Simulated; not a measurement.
# NbNaO3, a composed functional: a self-consistent calculation at fixed positions

Program: an electronic-structure code (development build), plane waves with its own PAW datasets. The cell matches entry 1542168 of the Crystallography Open Database, at 1.010 times its volume per atom.

## Input

Lengths are in Å, energies in eV and positions fractional. Keys for the starting density, mixing and convergence are left out.

```yaml
crystal:
  lattice:
    - [3.95341896, 0.0, 0.0]
    - [0.0, 3.95341896, 0.0]
    - [0.0, 0.0, 3.95341896]
  atoms:
    - { symbol: Nb, position: [0.5, 0.5, 0.5] }
    - { symbol: Na, position: [0.0, 0.0, 0.0] }
    - { symbol: O, position: [0.5, 0.5, 0.0] }
    - { symbol: O, position: [0.0, 0.5, 0.5] }
    - { symbol: O, position: [0.5, 0.0, 0.5] }
kpoints:
  mp_grid: { grid: [5, 5, 5], shift: [0.0, 0.0, 0.0] }
magnetization:
  spin_polarized: false
scf:
  occupations: { method: tetrahedron }
  lower_state_search: "off"
hamiltonian:
  pseudopotentials: { kind: paw }
  xc: { exchange: rpbe, correlation: pbe }
basis:
  ecutwfc: 420
```

## Result

- Free energy: -7760.7592 eV per cell, -1552.1518 eV per atom (its zero depends on the PAW datasets)
- Valence electrons: 40
- k-points at the start of the run: 10
- Spin: not polarised

Electrons near each atom are the smooth valence density's integral over a sphere (radii in Å: Nb 1.40, Na 1.40, O 0.95). The spheres may overlap, only waves up to 11 Å⁻¹ are summed, and the values aren't ionic charges.

| Atom | Electrons |
|---|---|
| Nb 1 | 12.09 |
| Na 2 | 8.20 |
| O 3 | 5.78 |
| O 4 | 5.78 |
| O 5 | 5.78 |

Long-wave Fourier components of the smooth valence density, as its integral over the cell times exp(-iG·r), in electrons:

| h k l | d, Å | Re | Im |
|---|---|---|---|
| 0 0 1 | 3.953 | -6.28 | 0.00 |
| 0 1 0 | 3.953 | -6.28 | 0.00 |
| 1 0 0 | 3.953 | -6.28 | 0.00 |
| 0 1 1 | 2.796 | 8.23 | 0.00 |
| 0 1 -1 | 2.796 | 8.23 | 0.00 |
| 1 0 1 | 2.796 | 8.23 | 0.00 |
| 1 0 -1 | 2.796 | 8.23 | 0.00 |
| 1 1 0 | 2.796 | 8.23 | 0.00 |
| 1 -1 0 | 2.796 | 8.23 | 0.00 |
| 1 1 1 | 2.283 | 11.9 | 0.00 |
| 1 1 -1 | 2.283 | 11.9 | 0.00 |
| 1 -1 1 | 2.283 | 11.9 | 0.00 |
| 1 -1 -1 | 2.283 | 11.9 | 0.00 |
| 0 0 2 | 1.977 | 18.0 | 0.00 |

This state isn't known to be the ground state.
